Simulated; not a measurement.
# Se2VK, r2SCAN +U with spin-orbit coupling: a self-consistent calculation at fixed positions

Program: an electronic-structure code (development build), plane waves with its own PAW datasets. The cell is a known structure type with other elements put in, then strained and with its atoms displaced. It was generated, and needn't be a real material.

## Input

Lengths are in Å, energies in eV and positions fractional. Keys for the starting density, mixing and convergence are left out.

```yaml
crystal:
  lattice:
    - [-0.062719, 3.922616, 0.00793]
    - [3.37681, -2.015629, 0.047676]
    - [-1.260859, 1.963967, -7.586334]
  atoms:
    - { symbol: Se, position: [0.722951, 0.690058, 0.188697] }
    - { symbol: Se, position: [0.223176, 0.283107, 0.822553] }
    - { symbol: V, position: [0.462488, 0.983316, 0.011694], spin: 2, spin_axis: [-0.16515, 0.95972, -0.22731] }
    - { symbol: K, position: [0.055432, 0.565827, 0.515588] }
kpoints:
  mp_grid: { grid: [5, 6, 3], shift: [0.0, 0.5, 0.5] }
magnetization:
  noncollinear: true
  spin_orbit: true
scf:
  occupations: { method: gaussian, width: 0.1132 }
hamiltonian:
  pseudopotentials: { kind: paw_fr }
  xc: r2scan
  hubbard:
    projectors: all-electron-ortho-atomic
    sites: [{ species: V, l: d, u_eff: 2.91 }]
basis:
  ecutwfc: 500
```

## Result

- Free energy: -15410.7582 eV per cell, -3852.6895 eV per atom (its zero depends on the PAW datasets)
- Energy extrapolated to zero smearing: -15410.7582 eV per cell
- Valence electrons: 54
- k-points at the start of the run: 90
- Spin: spinor wavefunctions
- Total spin moment of the cell: about (-0.3, 1.9, -0.5) μB

Electrons near each atom are the smooth valence density's integral over a sphere (radii in Å: Se 1.40, V 1.40, K 1.40). The spheres may overlap, only waves up to 11 Å⁻¹ are summed, and the values aren't ionic charges. The spin moments are the program's own, under a smooth weight round each atom that overlaps its neighbours', so an atom can show some of a neighbour's spin and they needn't add up to the total.

| Atom | Electrons | Spin moment (x, y, z), μB |
|---|---|---|
| Se 1 | 15.18 | 0.01, -0.07, 0.02 |
| Se 2 | 15.16 | 0.01, -0.08, 0.02 |
| V 3 | 11.83 | -0.32, 1.85, -0.44 |
| K 4 | 7.87 | 0.00, -0.01, 0.00 |

Eigenvalues of the Hubbard occupation matrices (spin and orbital together):

- V 3 3d: 0.03 0.04 0.06 0.10 0.19 0.24 0.28 0.52 0.99 0.99

Long-wave Fourier components of the smooth valence density, as its integral over the cell times exp(-iG·r), in electrons:

| h k l | d, Å | Re | Im |
|---|---|---|---|
| 0 0 1 | 7.570 | 16.2 | -0.52 |
| 0 0 2 | 3.785 | -1.46 | -1.37 |
| 1 -1 1 | 3.398 | -0.28 | -0.54 |
| 1 0 0 | 3.309 | -3.42 | -3.94 |
| 0 1 0 | 3.293 | -2.95 | 2.56 |
| 1 -1 0 | 3.274 | 8.02 | 0.39 |
| 0 1 -1 | 3.234 | -8.99 | -2.86 |
| 1 0 1 | 3.184 | 7.31 | 3.69 |
| 1 -1 2 | 2.952 | -31.5 | 0.51 |
| 1 0 -1 | 2.901 | -31.6 | -5.23 |
| 0 1 1 | 2.843 | 28.1 | -1.31 |
| 0 1 -2 | 2.733 | -7.57 | 1.29 |
| 1 -1 -1 | 2.723 | 10.2 | 0.78 |
| 1 0 2 | 2.664 | 11.2 | -1.53 |

This state isn't known to be the ground state.
